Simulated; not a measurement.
# Ba3V2O8, r2SCAN: a self-consistent calculation at fixed positions

Program: an electronic-structure code (development build), plane waves with its own PAW datasets. The cell matches entry 4305862 of the Crystallography Open Database, at 1.018 times its volume per atom.

## Input

Lengths are in Å, energies in eV and positions fractional. Keys for the starting density, mixing and convergence are left out.

```yaml
crystal:
  lattice:
    - [2.91225664, 1.68138679, 7.14852415]
    - [-2.91225664, 1.68138679, 7.14852415]
    - [0.0, -3.36277359, 7.14852415]
  atoms:
    - { symbol: Ba, position: [0.0, 0.0, 0.0] }
    - { symbol: Ba, position: [0.2053, 0.2053, 0.2053] }
    - { symbol: Ba, position: [0.7947, 0.7947, 0.7947] }
    - { symbol: V, position: [0.4076, 0.4076, 0.4076], spin: 2.0 }
    - { symbol: V, position: [0.5924, 0.5924, 0.5924], spin: 2.0 }
    - { symbol: O, position: [0.328, 0.328, 0.328] }
    - { symbol: O, position: [0.672, 0.672, 0.672] }
    - { symbol: O, position: [0.7264, 0.2398, 0.7264] }
    - { symbol: O, position: [0.7264, 0.7264, 0.2398] }
    - { symbol: O, position: [0.2398, 0.7264, 0.7264] }
    - { symbol: O, position: [0.2736, 0.7602, 0.2736] }
    - { symbol: O, position: [0.7602, 0.2736, 0.2736] }
    - { symbol: O, position: [0.2736, 0.2736, 0.7602] }
kpoints:
  mp_grid: { grid: [4, 4, 4], shift: [0.5, 0.5, 0.5] }
magnetization:
  spin_polarized: true
scf:
  occupations: { method: fermi_dirac, width: 0.1127 }
hamiltonian:
  pseudopotentials: { kind: paw }
  xc: r2scan
basis:
  ecutwfc: 500
```

## Result

- Free energy: -28296.1502 eV per cell, -2176.6269 eV per atom (its zero depends on the PAW datasets)
- Energy extrapolated to zero smearing: -28296.1502 eV per cell
- Valence electrons: 104
- k-points at the start of the run: 10
- Spin: collinear, with every site's spin moment under 0.01 μB

Electrons near each atom are the smooth valence density's integral over a sphere (radii in Å: Ba 1.40, V 1.40, O 0.95). The spheres may overlap, only waves up to 11 Å⁻¹ are summed, and the values aren't ionic charges.

| Atom | Electrons |
|---|---|
| Ba 1 | 7.33 |
| Ba 2 | 7.35 |
| Ba 3 | 7.35 |
| V 4 | 14.55 |
| V 5 | 14.55 |
| O 6 | 5.71 |
| O 7 | 5.71 |
| O 8 | 5.71 |
| O 9 | 5.71 |
| O 10 | 5.71 |
| O 11 | 5.71 |
| O 12 | 5.71 |
| O 13 | 5.71 |

Long-wave Fourier components of the smooth valence density, as its integral over the cell times exp(-iG·r), in electrons:

| h k l | d, Å | Re | Im |
|---|---|---|---|
| 1 1 1 | 7.149 | -0.71 | 0.00 |
| 0 0 1 | 4.910 | -15.5 | 0.00 |
| 0 1 0 | 4.910 | -15.5 | 0.00 |
| 1 0 0 | 4.910 | -15.5 | 0.00 |
| 0 1 1 | 4.564 | 8.85 | 0.00 |
| 1 1 0 | 4.564 | 8.85 | 0.00 |
| 1 0 1 | 4.564 | 8.85 | 0.00 |
| 1 1 2 | 3.674 | -16.1 | 0.00 |
| 1 2 1 | 3.674 | -16.1 | 0.00 |
| 2 1 1 | 3.674 | -16.1 | 0.00 |
| 2 2 2 | 3.574 | -24.3 | 0.00 |
| 1 2 2 | 3.268 | 17.9 | 0.00 |
| 2 2 1 | 3.268 | 17.9 | 0.00 |
| 2 1 2 | 3.268 | 17.9 | 0.00 |

This state isn't known to be the ground state.
